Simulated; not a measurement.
# Nd2Ti2P2, PBE +U: a self-consistent calculation at fixed positions

Program: an electronic-structure code (development build), plane waves with its own PAW datasets. The cell is a known structure type with other elements put in, then strained and with its atoms displaced. It was generated, and needn't be a real material.

## Input

Lengths are in Å, energies in eV and positions fractional. Keys for the starting density, mixing and convergence are left out.

```yaml
crystal:
  lattice:
    - [2.167333, 3.706714, 0.022988]
    - [-2.168519, 3.707399, 0.035042]
    - [-0.021932, 0.060962, 7.605179]
  atoms:
    - { symbol: Nd, position: [0.966468, 0.979941, 0.531168], spin: 3.0 }
    - { symbol: Nd, position: [0.051438, 0.947981, 0.015331], spin: -3.0 }
    - { symbol: Ti, position: [0.713179, 0.639599, 0.752253], spin: 1.0 }
    - { symbol: Ti, position: [0.321149, 0.324168, 0.236026], spin: -1.0 }
    - { symbol: P, position: [0.30487, 0.33968, 0.762998] }
    - { symbol: P, position: [0.612282, 0.655875, 0.236702] }
kpoints:
  mp_grid: { grid: [5, 5, 3], shift: [0.5, 0.0, 0.0] }
magnetization:
  spin_polarized: true
scf:
  occupations: { method: fermi_dirac, width: 0.1448 }
hamiltonian:
  pseudopotentials: { kind: paw }
  xc: pbe
  hubbard:
    projectors: atomic
    sites:
      - { species: Nd, l: f, u_eff: 6.89 }
      - { species: Ti, l: d, u_eff: 2.26 }
basis:
  ecutwfc: 420
```

## Result

- Free energy: -21168.9330 eV per cell, -3528.1555 eV per atom (its zero depends on the PAW datasets)
- Energy extrapolated to zero smearing: -21168.7471 eV per cell
- Valence electrons: 62
- k-points at the start of the run: 38
- Spin: collinear
- Total spin moment of the cell: about 0.4 μB

Electrons near each atom are the smooth valence density's integral over a sphere (radii in Å: Nd 1.40, Ti 1.40, P 1.39). The spheres may overlap, only waves up to 11 Å⁻¹ are summed, and the values aren't ionic charges. The spin moments are the program's own, from other spheres that don't overlap.

| Atom | Electrons | Spin moment, μB |
|---|---|---|
| Nd 1 | 11.61 | 3.14 |
| Nd 2 | 11.70 | -3.02 |
| Ti 3 | 11.24 | 1.26 |
| Ti 4 | 11.12 | -1.24 |
| P 5 | 4.83 | -0.05 |
| P 6 | 4.78 | 0.07 |

Long-wave Fourier components of the smooth valence density, as its integral over the cell times exp(-iG·r), in electrons:

| h k l | d, Å | Re | Im |
|---|---|---|---|
| 0 0 1 | 7.604 | 2.02 | 1.25 |
| 0 0 2 | 3.802 | -6.53 | -6.16 |
| 0 1 0 | 3.743 | 3.81 | 2.65 |
| 1 0 0 | 3.742 | 7.42 | -1.09 |
| 1 1 0 | 3.707 | 3.75 | 2.15 |
| 0 1 1 | 3.376 | -10.2 | 0.20 |
| 1 0 1 | 3.362 | -12.6 | -1.06 |
| 1 0 -1 | 3.354 | 11.2 | -7.87 |
| 1 1 1 | 3.353 | 8.03 | -2.48 |
| 0 1 -1 | 3.341 | 8.57 | 1.68 |
| 1 1 -1 | 3.311 | -8.17 | -1.44 |
| 0 1 2 | 2.685 | 18.8 | 0.43 |
| 1 1 2 | 2.675 | 20.6 | -0.45 |
| 1 0 2 | 2.671 | 15.1 | -3.31 |

This state isn't known to be the ground state. An open f shell has many self-consistent states, and a run often ends in a higher one.
